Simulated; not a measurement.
# CaTiO3, r2SCANh: a self-consistent calculation at fixed positions

Program: an electronic-structure code (development build), plane waves with its own PAW datasets. The cell matches entry 1011211 of the Crystallography Open Database, at 1.118 times its volume per atom.

## Input

Lengths are in Å, energies in eV and positions fractional. Keys for the starting density, mixing and convergence are left out.

```yaml
crystal:
  lattice:
    - [3.938255, 0.0, 0.0]
    - [0.0, 3.938255, 0.0]
    - [0.0, 0.0, 3.938255]
  atoms:
    - { symbol: Ca, position: [0.0, 0.0, 0.0] }
    - { symbol: Ti, position: [0.5, 0.5, 0.5], spin: 1.0 }
    - { symbol: O, position: [0.0, 0.5, 0.5] }
    - { symbol: O, position: [0.5, 0.0, 0.5] }
    - { symbol: O, position: [0.5, 0.5, 0.0] }
kpoints:
  mp_grid: { grid: [3, 3, 3], shift: [0, 0, 0] }
magnetization:
  spin_polarized: true
scf:
  occupations: { method: fermi_dirac }
hamiltonian:
  pseudopotentials: { kind: paw }
  xc: r2scanh
basis:
  ecutwfc: 500
```

## Result

The hybrid ran on the mesh above. Its free energy and density were then corrected to a 5×5×5 mesh, by adding the change that an r2SCAN run showed between the two meshes.

- Free energy: -6039.6241 eV per cell, -1207.9248 eV per atom (its zero depends on the PAW datasets)
- Valence electrons: 40
- k-points at the start of the run: 4
- Spin: collinear, with every site's spin moment under 0.01 μB

Electrons near each atom are the smooth valence density's integral over a sphere (radii in Å: Ca 1.40, Ti 1.40, O 0.95). The spheres may overlap, only waves up to 11 Å⁻¹ are summed, and the values aren't ionic charges.

| Atom | Electrons |
|---|---|
| Ca 1 | 8.27 |
| Ti 2 | 11.82 |
| O 3 | 5.75 |
| O 4 | 5.75 |
| O 5 | 5.75 |

Long-wave Fourier components of the smooth valence density, as its integral over the cell times exp(-iG·r), in electrons:

| h k l | d, Å | Re | Im |
|---|---|---|---|
| 0 0 1 | 3.938 | -6.94 | 0.00 |
| 0 1 0 | 3.938 | -6.94 | 0.00 |
| 1 0 0 | 3.938 | -6.94 | 0.00 |
| 0 1 1 | 2.785 | 7.54 | 0.00 |
| 0 1 -1 | 2.785 | 7.54 | 0.00 |
| 1 0 1 | 2.785 | 7.54 | 0.00 |
| 1 0 -1 | 2.785 | 7.54 | 0.00 |
| 1 1 0 | 2.785 | 7.54 | 0.00 |
| 1 -1 0 | 2.785 | 7.54 | 0.00 |
| 1 1 1 | 2.274 | 9.50 | 0.00 |
| 1 1 -1 | 2.274 | 9.50 | 0.00 |
| 1 -1 1 | 2.274 | 9.50 | 0.00 |
| 1 -1 -1 | 2.274 | 9.50 | 0.00 |
| 0 0 2 | 1.969 | 17.1 | 0.00 |

This state isn't known to be the ground state. A hybrid can settle in a wrong state on a partly filled d or f shell, so these values are doubtful.
